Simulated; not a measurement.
# KRbF6RhNa, PBE: a self-consistent calculation at fixed positions

Program: an electronic-structure code (development build), plane waves with its own PAW datasets. The cell is a crystal's, with a point defect. It was generated, and needn't be a real material.

## Input

Lengths are in Å, energies in eV and positions fractional. Keys for the starting density, mixing and convergence are left out.

```yaml
crystal:
  lattice:
    - [0.029072, 4.406634, 4.213033]
    - [4.322454, 0.039205, 4.202899]
    - [4.38215, 4.456195, -0.02049]
  atoms:
    - { symbol: K, position: [0.265017, 0.241385, 0.257177] }
    - { symbol: Rb, position: [0.760644, 0.731799, 0.756424] }
    - { symbol: F, position: [0.726683, 0.252801, 0.269485] }
    - { symbol: F, position: [0.246086, 0.777584, 0.228553] }
    - { symbol: F, position: [0.227043, 0.759725, 0.775968] }
    - { symbol: F, position: [0.764712, 0.231472, 0.745516] }
    - { symbol: F, position: [0.230878, 0.256087, 0.74959] }
    - { symbol: F, position: [0.759503, 0.773081, 0.214618] }
    - { symbol: Rh, position: [0.992932, 0.999902, 0.004051] }
    - { symbol: Na, position: [0.507168, 0.45382, 0.540823] }
kpoints:
  mp_grid: { grid: [4, 4, 4], shift: [0.0, 0.5, 0.5] }
magnetization:
  spin_polarized: false
scf:
  occupations: { method: fermi_dirac }
  lower_state_search: "off"
hamiltonian:
  pseudopotentials: { kind: paw }
  xc: pbe
basis:
  ecutwfc: 420
```

## Result

- Free energy: -17550.9592 eV per cell, -1755.0959 eV per atom (its zero depends on the PAW datasets)
- Energy extrapolated to zero smearing: -17550.9575 eV per cell
- Valence electrons: 86
- k-points at the start of the run: 32
- Spin: not polarised

Electrons near each atom are the smooth valence density's integral over a sphere (radii in Å: K 1.40, Rb 1.40, F 0.96, Rh 1.40, Na 1.40). The spheres may overlap, only waves up to 11 Å⁻¹ are summed, and the values aren't ionic charges.

| Atom | Electrons |
|---|---|
| K 1 | 7.79 |
| Rb 2 | 7.46 |
| F 3 | 6.66 |
| F 4 | 6.64 |
| F 5 | 6.67 |
| F 6 | 6.67 |
| F 7 | 6.69 |
| F 8 | 6.70 |
| Rh 9 | 16.12 |
| Na 10 | 8.71 |

Long-wave Fourier components of the smooth valence density, as its integral over the cell times exp(-iG·r), in electrons:

| h k l | d, Å | Re | Im |
|---|---|---|---|
| 0 0 1 | 5.038 | 8.70 | 1.36 |
| 1 1 1 | 5.005 | 7.31 | 0.69 |
| 1 0 0 | 4.964 | 7.77 | 0.57 |
| 0 1 0 | 4.947 | 8.89 | -2.89 |
| 1 0 1 | 4.411 | 20.6 | 0.81 |
| 0 1 1 | 4.337 | 20.9 | 2.66 |
| 1 1 0 | 4.218 | 20.5 | 3.69 |
| 1 1 2 | 3.124 | 15.8 | 0.01 |
| 1 -1 0 | 3.062 | 15.5 | -3.93 |
| 0 1 -1 | 3.052 | 15.2 | 9.53 |
| 2 1 1 | 3.045 | 15.5 | -0.40 |
| 1 0 -1 | 3.035 | 16.0 | -1.76 |
| 1 2 1 | 3.013 | 15.1 | 3.61 |
| 1 0 2 | 2.663 | 4.46 | 4.28 |

This state isn't known to be the ground state.
